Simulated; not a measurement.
# C2H2, LC-ωPBE: a self-consistent calculation at fixed positions

Program: an electronic-structure code (development build), plane waves with its own PAW datasets. The system is an isolated atom, molecule or cluster in a periodic box.

## Input

Lengths are in Å, energies in eV and positions fractional. Keys for the starting density, mixing and convergence are left out.

```yaml
crystal:
  lattice:
    - [9.653388, 0.0, 0.0]
    - [0.0, 9.372556, 0.0]
    - [0.0, 0.0, 9.298776]
  atoms:
    - { symbol: C, position: [0.541829266, 0.463184696, 0.533454034] }
    - { symbol: C, position: [0.464984951, 0.542292472, 0.464860576] }
    - { symbol: H, position: [0.61020918, 0.401470203, 0.595344351] }
    - { symbol: H, position: [0.38979082, 0.598529797, 0.404655649] }
kpoints:
  mp_grid: { grid: [1, 1, 1], shift: [0, 0, 0] }
magnetization:
  spin_polarized: false
scf:
  occupations: { method: gaussian, width: 0.0963 }
hamiltonian:
  pseudopotentials: { kind: paw }
  xc: lc_wpbe
basis:
  ecutwfc: 420
```

## Result

- Free energy: -532.4306 eV per cell, -133.1076 eV per atom (its zero depends on the PAW datasets)
- Valence electrons: 10
- k-points at the start of the run: 1
- Spin: not polarised

Electrons near each atom are the smooth valence density's integral over a sphere (radii in Å: C 1.06, H 0.66). The spheres may overlap, only waves up to 11 Å⁻¹ are summed, and the values aren't ionic charges.

| Atom | Electrons |
|---|---|
| C 1 | 4.46 |
| C 2 | 4.45 |
| H 3 | 0.88 |
| H 4 | 0.87 |

Long-wave Fourier components of the smooth valence density, as its integral over the cell times exp(-iG·r), in electrons:

| h k l | d, Å | Re | Im |
|---|---|---|---|
| 1 0 0 | 9.653 | -8.88 | 0.16 |
| 0 1 0 | 9.373 | -8.90 | 0.13 |
| 0 0 1 | 9.299 | -8.96 | -0.04 |
| 1 1 0 | 6.724 | 8.87 | -0.29 |
| 1 -1 0 | 6.724 | 7.00 | -0.03 |
| 1 0 1 | 6.697 | 7.13 | -0.11 |
| 1 0 -1 | 6.697 | 8.86 | -0.20 |
| 0 1 1 | 6.601 | 8.83 | -0.09 |
| 0 1 -1 | 6.601 | 7.18 | -0.15 |
| 1 1 1 | 5.449 | -7.92 | 0.23 |
| 1 1 -1 | 5.449 | -8.01 | 0.30 |
| 1 -1 1 | 5.449 | -4.95 | -0.01 |
| 1 -1 -1 | 5.449 | -7.78 | 0.06 |
| 2 0 0 | 4.827 | 6.17 | -0.25 |

This state isn't known to be the ground state.
